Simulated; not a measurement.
# Ni2S2Ge2, PBE0: a self-consistent calculation at fixed positions

Program: an electronic-structure code (development build), plane waves with its own PAW datasets. The cell is a known structure type with other elements put in, at an estimated volume. It was generated, and needn't be a real material.

## Input

Lengths are in Å, energies in eV and positions fractional. Keys for the starting density, mixing and convergence are left out.

```yaml
crystal:
  lattice:
    - [3.520787, 0.0, 0.0]
    - [0.0, 3.520787, 0.0]
    - [0.0, 0.0, 7.786319]
  atoms:
    - { symbol: Ni, position: [0.0, 0.5, 0.276], spin: 2.0 }
    - { symbol: Ni, position: [0.5, 0.0, 0.724], spin: -2.0 }
    - { symbol: S, position: [0.0, 0.5, 0.622], spin: 0.0 }
    - { symbol: S, position: [0.5, 0.0, 0.378], spin: 0.0 }
    - { symbol: Ge, position: [0.0, 0.0, 0.0], spin: 0.0 }
    - { symbol: Ge, position: [0.5, 0.5, 0.0], spin: 0.0 }
kpoints:
  mp_grid: { grid: [5, 5, 3], shift: [0, 0, 0] }
magnetization:
  spin_polarized: true
scf:
  occupations: { method: gaussian, width: 0.2511 }
hamiltonian:
  pseudopotentials: { kind: paw }
  xc: pbe0
basis:
  ecutwfc: 420
```

## Result

- Free energy: -22071.0282 eV per cell, -3678.5047 eV per atom (its zero depends on the PAW datasets)
- Energy extrapolated to zero smearing: -22071.0227 eV per cell
- Valence electrons: 76
- k-points at the start of the run: 12
- Spin: collinear
- Total spin moment of the cell: about 0.0 μB

Electrons near each atom are the smooth valence density's integral over a sphere (radii in Å: Ni 1.38, S 1.32, Ge 1.40). The spheres may overlap, only waves up to 11 Å⁻¹ are summed, and the values aren't ionic charges. The spin moments are the program's own, from other spheres that don't overlap.

| Atom | Electrons | Spin moment, μB |
|---|---|---|
| Ni 1 | 17.10 | 1.46 |
| Ni 2 | 17.10 | -1.46 |
| S 3 | 5.21 | -0.17 |
| S 4 | 5.21 | 0.17 |
| Ge 5 | 13.10 | 0.00 |
| Ge 6 | 13.10 | 0.00 |

Long-wave Fourier components of the smooth valence density, as its integral over the cell times exp(-iG·r), in electrons:

| h k l | d, Å | Re | Im |
|---|---|---|---|
| 0 0 1 | 7.786 | 12.8 | 0.00 |
| 0 0 2 | 3.893 | -6.15 | 0.00 |
| 0 1 1 | 3.208 | 0.00 | 23.4 |
| 0 1 -1 | 3.208 | 0.00 | -23.4 |
| 1 0 1 | 3.208 | 0.00 | -23.4 |
| 1 0 -1 | 3.208 | 0.00 | 23.4 |
| 0 1 2 | 2.611 | 0.00 | -4.05 |
| 0 1 -2 | 2.611 | 0.00 | 4.05 |
| 1 0 2 | 2.611 | 0.00 | 4.05 |
| 1 0 -2 | 2.611 | 0.00 | -4.05 |
| 0 0 3 | 2.595 | 32.1 | 0.00 |
| 1 1 0 | 2.490 | -10.8 | 0.00 |
| 1 -1 0 | 2.490 | -10.8 | 0.00 |
| 1 1 1 | 2.371 | 22.5 | 0.00 |

This state isn't known to be the ground state.
